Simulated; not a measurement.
# Pr2Sb2, PBE: a self-consistent calculation at fixed positions

Program: an electronic-structure code (development build), plane waves with its own PAW datasets. The cell is a known structure type with other elements put in, at an estimated volume. It was generated, and needn't be a real material.

## Input

Lengths are in Å, energies in eV and positions fractional. Keys for the starting density, mixing and convergence are left out.

```yaml
crystal:
  lattice:
    - [3.119992, 3.119992, 6.239984]
    - [6.239984, 3.119992, 3.119992]
    - [3.119992, 6.239984, 3.119992]
  atoms:
    - { symbol: Pr, position: [0.25, 0.25, 0.25], spin: 2.0 }
    - { symbol: Pr, position: [0.75, 0.75, 0.75], spin: -2.0 }
    - { symbol: Sb, position: [0.0, 0.0, 0.0] }
    - { symbol: Sb, position: [0.5, 0.5, 0.5] }
kpoints:
  mp_grid: { grid: [5, 5, 5], shift: [0.0, 0.0, 0.0] }
magnetization:
  spin_polarized: true
scf:
  occupations: { method: fermi_dirac }
hamiltonian:
  pseudopotentials: { kind: paw }
  xc: pbe
basis:
  ecutwfc: 420
```

## Result

- Free energy: -26842.5323 eV per cell, -6710.6331 eV per atom (its zero depends on the PAW datasets)
- Energy extrapolated to zero smearing: -26842.3496 eV per cell
- Valence electrons: 56
- k-points at the start of the run: 63 (the crystal's symmetry wasn't imposed)
- Spin: collinear
- Total spin moment of the cell: about 0.0 μB

Electrons near each atom are the smooth valence density's integral over a sphere (radii in Å: Pr 1.40, Sb 1.40). The spheres may overlap, only waves up to 11 Å⁻¹ are summed, and the values aren't ionic charges. The spin moments are the program's own, from other spheres that don't overlap.

| Atom | Electrons | Spin moment, μB |
|---|---|---|
| Pr 1 | 10.45 | 2.06 |
| Pr 2 | 10.45 | -2.06 |
| Sb 3 | 13.32 | 0.00 |
| Sb 4 | 13.32 | 0.00 |

Long-wave Fourier components of the smooth valence density, as its integral over the cell times exp(-iG·r), in electrons:

| h k l | d, Å | Re | Im |
|---|---|---|---|
| 1 0 1 | 3.603 | 6.51 | 0.00 |
| 0 1 1 | 3.603 | 6.49 | 0.00 |
| 1 1 0 | 3.603 | 6.51 | 0.00 |
| 2 2 2 | 3.603 | 6.51 | 0.00 |
| 1 1 2 | 3.120 | 30.2 | 0.00 |
| 2 1 1 | 3.120 | 30.2 | 0.00 |
| 1 2 1 | 3.120 | 30.2 | 0.00 |
| 0 1 -1 | 2.206 | 19.5 | 0.00 |
| 1 0 -1 | 2.206 | 19.5 | 0.00 |
| 1 -1 0 | 2.206 | 19.5 | 0.00 |
| 3 2 3 | 2.206 | 19.5 | 0.00 |
| 3 3 2 | 2.206 | 19.5 | 0.00 |
| 2 3 3 | 2.206 | 19.5 | 0.00 |
| 2 0 0 | 1.881 | 6.65 | 0.00 |

A later search on this cell and these settings reached a state 2.3 meV per atom lower, so the state above isn't the ground state. An open f shell has many self-consistent states, and a run often ends in a higher one.
